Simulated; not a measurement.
# Ag6K2S4, r2SCAN: a self-consistent calculation at fixed positions

Program: an electronic-structure code (development build), plane waves with its own PAW datasets. The cell is a known structure type with other elements put in, then strained and with its atoms displaced. It was generated, and needn't be a real material.

## Input

Lengths are in Å, energies in eV and positions fractional. Keys for the starting density, mixing and convergence are left out.

```yaml
crystal:
  lattice:
    - [0.079648, 4.43907, -0.019735]
    - [8.112762, -2.06865, 0.091444]
    - [3.630788, 0.104208, -7.646369]
  atoms:
    - { symbol: Ag, position: [0.670806, 0.378434, 0.569026] }
    - { symbol: Ag, position: [0.300642, 0.598739, 0.450067] }
    - { symbol: K, position: [0.12847, 0.246403, 0.951546] }
    - { symbol: K, position: [0.834699, 0.725009, 0.062097] }
    - { symbol: Ag, position: [0.57046, 0.158351, 0.358718] }
    - { symbol: Ag, position: [0.365938, 0.817451, 0.645951] }
    - { symbol: S, position: [0.507951, 0.041393, 0.793859] }
    - { symbol: S, position: [0.470621, 0.965005, 0.227447] }
    - { symbol: S, position: [0.277332, 0.370842, 0.327464] }
    - { symbol: S, position: [0.847671, 0.629489, 0.663849] }
    - { symbol: Ag, position: [0.078912, 0.128254, 0.550712] }
    - { symbol: Ag, position: [0.938352, 0.898404, 0.359346] }
kpoints:
  mp_grid: { grid: [4, 3, 3], shift: [0.0, 0.5, 0.5] }
magnetization:
  spin_polarized: false
scf:
  occupations: { method: fermi_dirac, width: 0.0122 }
  lower_state_search: "off"
hamiltonian:
  pseudopotentials: { kind: paw }
  xc: r2scan
basis:
  ecutwfc: 500
```

## Result

- Free energy: -52335.7204 eV per cell, -4361.3100 eV per atom (its zero depends on the PAW datasets)
- Energy extrapolated to zero smearing: -52335.7204 eV per cell
- Valence electrons: 156
- k-points at the start of the run: 19
- Spin: not polarised

Electrons near each atom are the smooth valence density's integral over a sphere (radii in Å: Ag 1.40, K 1.40, S 1.32). The spheres may overlap, only waves up to 11 Å⁻¹ are summed, and the values aren't ionic charges.

| Atom | Electrons |
|---|---|
| Ag 1 | 18.10 |
| Ag 2 | 18.06 |
| K 3 | 7.81 |
| K 4 | 7.80 |
| Ag 5 | 18.34 |
| Ag 6 | 18.06 |
| S 7 | 5.24 |
| S 8 | 5.49 |
| S 9 | 5.64 |
| S 10 | 5.33 |
| Ag 11 | 18.34 |
| Ag 12 | 18.18 |

Long-wave Fourier components of the smooth valence density, as its integral over the cell times exp(-iG·r), in electrons:

| h k l | d, Å | Re | Im |
|---|---|---|---|
| 0 0 1 | 7.682 | -71.0 | -6.71 |
| 0 1 0 | 7.397 | 18.2 | -3.17 |
| 0 1 1 | 6.992 | -3.76 | -3.67 |
| 0 1 -1 | 4.473 | 1.04 | 13.2 |
| 1 0 0 | 4.284 | -7.32 | -7.77 |
| 1 -1 0 | 4.216 | -1.04 | -4.89 |
| 0 1 2 | 4.206 | -8.02 | -0.88 |
| 0 2 1 | 4.065 | -12.1 | -3.13 |
| 1 0 1 | 3.969 | 15.6 | 5.26 |
| 1 -1 -1 | 3.881 | 7.25 | 11.6 |
| 0 0 2 | 3.841 | 22.0 | 3.25 |
| 0 2 0 | 3.699 | -11.9 | -4.53 |
| 1 0 -1 | 3.549 | 1.43 | 10.7 |
| 1 -1 1 | 3.535 | 6.32 | -9.43 |

This state isn't known to be the ground state.
